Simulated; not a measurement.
# Sr2Fe2O4, PBE +U: a self-consistent calculation at fixed positions

Program: an electronic-structure code (development build), plane waves with its own PAW datasets. The cell matches entry 4124111 of the Crystallography Open Database, at 1.024 times its volume per atom.

## Input

Lengths are in Å, energies in eV and positions fractional. Keys for the starting density, mixing and convergence are left out.

```yaml
crystal:
  lattice:
    - [4.0223913, 0.0, 3.50207977]
    - [0.0, 4.0223913, 0.0]
    - [4.0223913, 0.0, -3.50207977]
  atoms:
    - { symbol: Sr, position: [0.0, 0.5, 0.5] }
    - { symbol: Sr, position: [0.5, 0.5, 0.0] }
    - { symbol: Fe, position: [0.0, 0.0, 0.0] }
    - { symbol: Fe, position: [0.5, 0.0, 0.5] }
    - { symbol: O, position: [0.25, 0.0, 0.25] }
    - { symbol: O, position: [0.75, 0.0, 0.75] }
    - { symbol: O, position: [0.0, 0.5, 0.0] }
    - { symbol: O, position: [0.5, 0.5, 0.5] }
kpoints:
  mp_grid: { grid: [4, 5, 4], shift: [0.0, 0.0, 0.0] }
magnetization:
  spin_polarized: true
scf:
  occupations: { method: fermi_dirac }
hamiltonian:
  pseudopotentials: { kind: paw }
  xc: pbe
  hubbard:
    projectors: all-electron-ortho-atomic
    sites: [{ species: Fe, l: d, u_eff: 2.56 }]
basis:
  ecutwfc: 420
```

## Result

- Free energy: -18322.5188 eV per cell, -2290.3149 eV per atom (its zero depends on the PAW datasets)
- Energy extrapolated to zero smearing: -18322.5148 eV per cell
- Valence electrons: 76
- k-points at the start of the run: 42 (the crystal's symmetry wasn't imposed)
- Spin: collinear
- Total spin moment of the cell: about 0.0 μB

Electrons near each atom are the smooth valence density's integral over a sphere (radii in Å: Sr 1.40, Fe 1.40, O 0.95). The spheres may overlap, only waves up to 11 Å⁻¹ are summed, and the values aren't ionic charges. The spin moments are the program's own, from other spheres that don't overlap.

| Atom | Electrons | Spin moment, μB |
|---|---|---|
| Sr 1 | 8.10 | 0.00 |
| Sr 2 | 8.10 | 0.00 |
| Fe 3 | 15.64 | -3.29 |
| Fe 4 | 15.64 | 3.29 |
| O 5 | 5.68 | 0.00 |
| O 6 | 5.68 | 0.00 |
| O 7 | 5.68 | -0.14 |
| O 8 | 5.68 | 0.14 |

Long-wave Fourier components of the smooth valence density, as its integral over the cell times exp(-iG·r), in electrons:

| h k l | d, Å | Re | Im |
|---|---|---|---|
| 0 1 0 | 4.022 | 13.3 | 0.00 |
| 1 0 1 | 4.022 | 13.3 | 0.00 |
| 1 0 -1 | 3.502 | 33.1 | 0.00 |
| 1 1 1 | 2.844 | 13.2 | 0.00 |
| 1 -1 1 | 2.844 | 13.2 | 0.00 |
| 0 0 2 | 2.641 | 28.7 | 0.00 |
| 1 1 -1 | 2.641 | 28.7 | 0.00 |
| 1 -1 -1 | 2.641 | 28.7 | 0.00 |
| 2 0 0 | 2.641 | 28.7 | 0.00 |
| 0 1 2 | 2.208 | -1.20 | 0.00 |
| 0 1 -2 | 2.208 | -1.20 | 0.00 |
| 2 1 0 | 2.208 | -1.20 | 0.00 |
| 2 -1 0 | 2.208 | -1.20 | 0.00 |
| 0 2 0 | 2.011 | 34.0 | 0.00 |

This state isn't known to be the ground state.
